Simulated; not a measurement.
# Pb6H6Sm2, a composed functional: a self-consistent calculation at fixed positions

Program: an electronic-structure code (development build), plane waves with its own PAW datasets. The cell is a known structure type with other elements put in, then strained and with its atoms displaced. It was generated, and needn't be a real material.

## Input

Lengths are in Å, energies in eV and positions fractional. Keys for the starting density, mixing and convergence are left out.

```yaml
crystal:
  lattice:
    - [4.030557, 7.016042, -0.076681]
    - [-3.981458, 6.987695, 0.024431]
    - [-0.058009, -0.017307, 4.631046]
  atoms:
    - { symbol: Pb, position: [0.390261, 0.911837, 0.25343] }
    - { symbol: Pb, position: [0.080121, 0.313322, 0.750239] }
    - { symbol: Pb, position: [0.685836, 0.398142, 0.254364] }
    - { symbol: Pb, position: [0.603049, 0.085679, 0.752467] }
    - { symbol: Pb, position: [0.923506, 0.68484, 0.24064] }
    - { symbol: Pb, position: [0.319987, 0.605411, 0.760095] }
    - { symbol: H, position: [0.260934, 0.869378, 0.25221] }
    - { symbol: H, position: [0.124868, 0.13094, 0.747362] }
    - { symbol: H, position: [0.864416, 0.259889, 0.239983] }
    - { symbol: H, position: [0.742602, 0.130012, 0.754016] }
    - { symbol: H, position: [0.875312, 0.859259, 0.256341] }
    - { symbol: H, position: [0.135709, 0.74086, 0.748465] }
    - { symbol: Sm, position: [0.328278, 0.328749, 0.271626] }
    - { symbol: Sm, position: [0.676781, 0.670712, 0.755807] }
kpoints:
  mp_grid: { grid: [3, 3, 4], shift: [0.0, 0.5, 0.0] }
magnetization:
  spin_polarized: false
scf:
  occupations: { method: cold, width: 0.0103 }
  lower_state_search: "off"
hamiltonian:
  pseudopotentials: { kind: paw }
  xc:
    exchange: { pbe: { weight: 1.0, kappa: 1.117, mu: 0.2687 } }
    correlation: { pbe: { weight: 1.0, beta: 0.0819 } }
basis:
  ecutwfc: 420
```

## Result

- Free energy: -88607.5199 eV per cell, -6329.1086 eV per atom (its zero depends on the PAW datasets)
- Energy extrapolated to zero smearing: -88607.5198 eV per cell
- Valence electrons: 122
- k-points at the start of the run: 19
- Spin: not polarised

Electrons near each atom are the smooth valence density's integral over a sphere (radii in Å: Pb 1.40, H 0.66, Sm 1.40). The spheres may overlap, only waves up to 11 Å⁻¹ are summed, and the values aren't ionic charges.

| Atom | Electrons |
|---|---|
| Pb 1 | 12.61 |
| Pb 2 | 12.57 |
| Pb 3 | 12.55 |
| Pb 4 | 12.55 |
| Pb 5 | 12.64 |
| Pb 6 | 12.53 |
| H 7 | 1.09 |
| H 8 | 0.98 |
| H 9 | 1.01 |
| H 10 | 0.96 |
| H 11 | 1.09 |
| H 12 | 0.98 |
| Sm 13 | 13.87 |
| Sm 14 | 13.88 |

Long-wave Fourier components of the smooth valence density, as its integral over the cell times exp(-iG·r), in electrons:

| h k l | d, Å | Re | Im |
|---|---|---|---|
| 1 1 0 | 7.002 | -19.4 | -0.57 |
| 1 0 0 | 6.974 | -18.0 | -0.26 |
| 0 1 0 | 6.932 | -19.0 | 0.34 |
| 0 0 1 | 4.630 | -0.23 | 0.13 |
| 2 1 0 | 4.045 | -2.32 | -0.71 |
| 1 2 0 | 4.021 | 0.56 | 0.56 |
| 1 -1 0 | 4.005 | -0.67 | -0.66 |
| 1 0 -1 | 3.903 | 4.80 | 1.77 |
| 0 1 1 | 3.883 | -2.35 | 2.66 |
| 1 1 -1 | 3.875 | -1.61 | 0.06 |
| 1 1 1 | 3.849 | 2.54 | -1.07 |
| 0 1 -1 | 3.818 | 2.22 | 2.07 |
| 1 0 1 | 3.813 | -2.91 | 1.02 |
| 2 2 0 | 3.501 | -8.43 | -1.25 |

A later search on this cell and these settings reached a state 1.5 meV per atom lower, so the state above isn't the ground state.
